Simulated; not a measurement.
# Bi2Tl2, PBEsol: a self-consistent calculation at fixed positions

Program: an electronic-structure code (development build), plane waves with its own PAW datasets. The cell is a known structure type with other elements put in, at an estimated volume. It was generated, and needn't be a real material.

## Input

Lengths are in Å, energies in eV and positions fractional. Keys for the starting density, mixing and convergence are left out.

```yaml
crystal:
  lattice:
    - [2.480721, 4.296733, 0.0]
    - [-2.480721, 4.296733, 0.0]
    - [0.0, 0.0, 7.998375]
  atoms:
    - { symbol: Bi, position: [0.3333, 0.3334, 0.382] }
    - { symbol: Bi, position: [0.6666, 0.6667, 0.882] }
    - { symbol: Tl, position: [0.3333, 0.3334, 0.0] }
    - { symbol: Tl, position: [0.6666, 0.6667, 0.5] }
kpoints:
  mp_grid: { grid: [4, 4, 3], shift: [0.0, 0.0, 0.0] }
magnetization:
  spin_polarized: false
scf:
  occupations: { method: fermi_dirac }
  lower_state_search: "off"
hamiltonian:
  pseudopotentials: { kind: paw }
  xc: pbesol
basis:
  ecutwfc: 420
```

## Result

- Free energy: -47074.1974 eV per cell, -11768.5493 eV per atom (its zero depends on the PAW datasets)
- Energy extrapolated to zero smearing: -47074.1778 eV per cell
- Valence electrons: 56
- k-points at the start of the run: 14
- Spin: not polarised

Electrons near each atom are the smooth valence density's integral over a sphere (radii in Å: Bi 1.40, Tl 1.40). The spheres may overlap, only waves up to 11 Å⁻¹ are summed, and the values aren't ionic charges.

| Atom | Electrons |
|---|---|
| Bi 1 | 12.83 |
| Bi 2 | 12.83 |
| Tl 3 | 11.28 |
| Tl 4 | 11.28 |

Long-wave Fourier components of the smooth valence density, as its integral over the cell times exp(-iG·r), in electrons:

| h k l | d, Å | Re | Im |
|---|---|---|---|
| 0 1 0 | 4.297 | -20.0 | 0.01 |
| 1 0 0 | 4.297 | -20.0 | -0.01 |
| 1 1 0 | 4.297 | -20.0 | 0.00 |
| 0 0 2 | 3.999 | 19.5 | 20.2 |
| 0 1 1 | 3.785 | -11.4 | -2.27 |
| 0 1 -1 | 3.785 | 11.4 | -2.28 |
| 1 0 1 | 3.785 | -11.4 | -2.28 |
| 1 0 -1 | 3.785 | 11.4 | -2.27 |
| 1 1 1 | 3.785 | 11.4 | 2.28 |
| 1 1 -1 | 3.785 | -11.4 | 2.28 |
| 0 1 2 | 2.927 | -7.38 | -7.65 |
| 0 1 -2 | 2.927 | -7.38 | 7.65 |
| 1 0 2 | 2.927 | -7.38 | -7.65 |
| 1 0 -2 | 2.927 | -7.38 | 7.65 |

This state isn't known to be the ground state.
